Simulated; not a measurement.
# NaCaF3, a composed functional: a self-consistent calculation at fixed positions

Program: an electronic-structure code (development build), plane waves with its own PAW datasets. The cell is a known structure type with other elements put in, then strained and with its atoms displaced. It was generated, and needn't be a real material.

## Input

Lengths are in Å, energies in eV and positions fractional. Keys for the starting density, mixing and convergence are left out.

```yaml
crystal:
  lattice:
    - [3.903346, 0.001438, -0.065788]
    - [0.001438, 3.966197, 0.056098]
    - [-0.065788, 0.056098, 3.90156]
  atoms:
    - { symbol: Na, position: [0.481233, 0.501307, 0.507797] }
    - { symbol: Ca, position: [0.002147, 0.016642, 0.98538] }
    - { symbol: F, position: [0.503368, 0.999862, 0.009597] }
    - { symbol: F, position: [0.974345, 0.473212, 0.011527] }
    - { symbol: F, position: [0.008682, 0.995074, 0.511146] }
kpoints:
  mp_grid: { grid: [3, 3, 3], shift: [0, 0, 0] }
magnetization:
  spin_polarized: false
scf:
  occupations: { method: methfessel_paxton, width: 0.023 }
hamiltonian:
  pseudopotentials: { kind: paw }
  xc: { preset: r2scan0, exx: 0.115 }
basis:
  ecutwfc: 500
```

## Result

The hybrid ran on the mesh above. Its free energy and density were then corrected to a 5×5×5 mesh, by adding the change that an r2SCAN run showed between the two meshes.

- Free energy: -5744.8740 eV per cell, -1148.9748 eV per atom (its zero depends on the PAW datasets)
- Valence electrons: 40
- k-points at the start of the run: 14
- Spin: not polarised

Electrons near each atom are the smooth valence density's integral over a sphere (radii in Å: Na 1.40, Ca 1.40, F 0.96). The spheres may overlap, only waves up to 11 Å⁻¹ are summed, and the values aren't ionic charges.

| Atom | Electrons |
|---|---|
| Na 1 | 8.13 |
| Ca 2 | 10.22 |
| F 3 | 6.86 |
| F 4 | 6.87 |
| F 5 | 6.87 |

Long-wave Fourier components of the smooth valence density, as its integral over the cell times exp(-iG·r), in electrons:

| h k l | d, Å | Re | Im |
|---|---|---|---|
| 0 1 0 | 3.965 | 6.00 | -1.49 |
| 1 0 0 | 3.902 | 5.84 | -0.16 |
| 0 0 1 | 3.899 | 5.85 | 0.58 |
| 0 1 1 | 2.821 | 6.55 | -1.06 |
| 1 0 -1 | 2.806 | 6.26 | 1.46 |
| 1 1 0 | 2.783 | 6.70 | -1.68 |
| 1 -1 0 | 2.779 | 6.39 | 0.98 |
| 0 1 -1 | 2.741 | 6.50 | -2.24 |
| 1 0 1 | 2.712 | 6.39 | 2.40 |
| 1 -1 -1 | 2.312 | -15.4 | -1.45 |
| 1 1 -1 | 2.269 | -14.9 | -4.01 |
| 1 1 1 | 2.261 | -15.0 | -0.83 |
| 1 -1 1 | 2.217 | -15.0 | 1.73 |
| 0 2 0 | 1.982 | 20.7 | 0.78 |

This state isn't known to be the ground state.
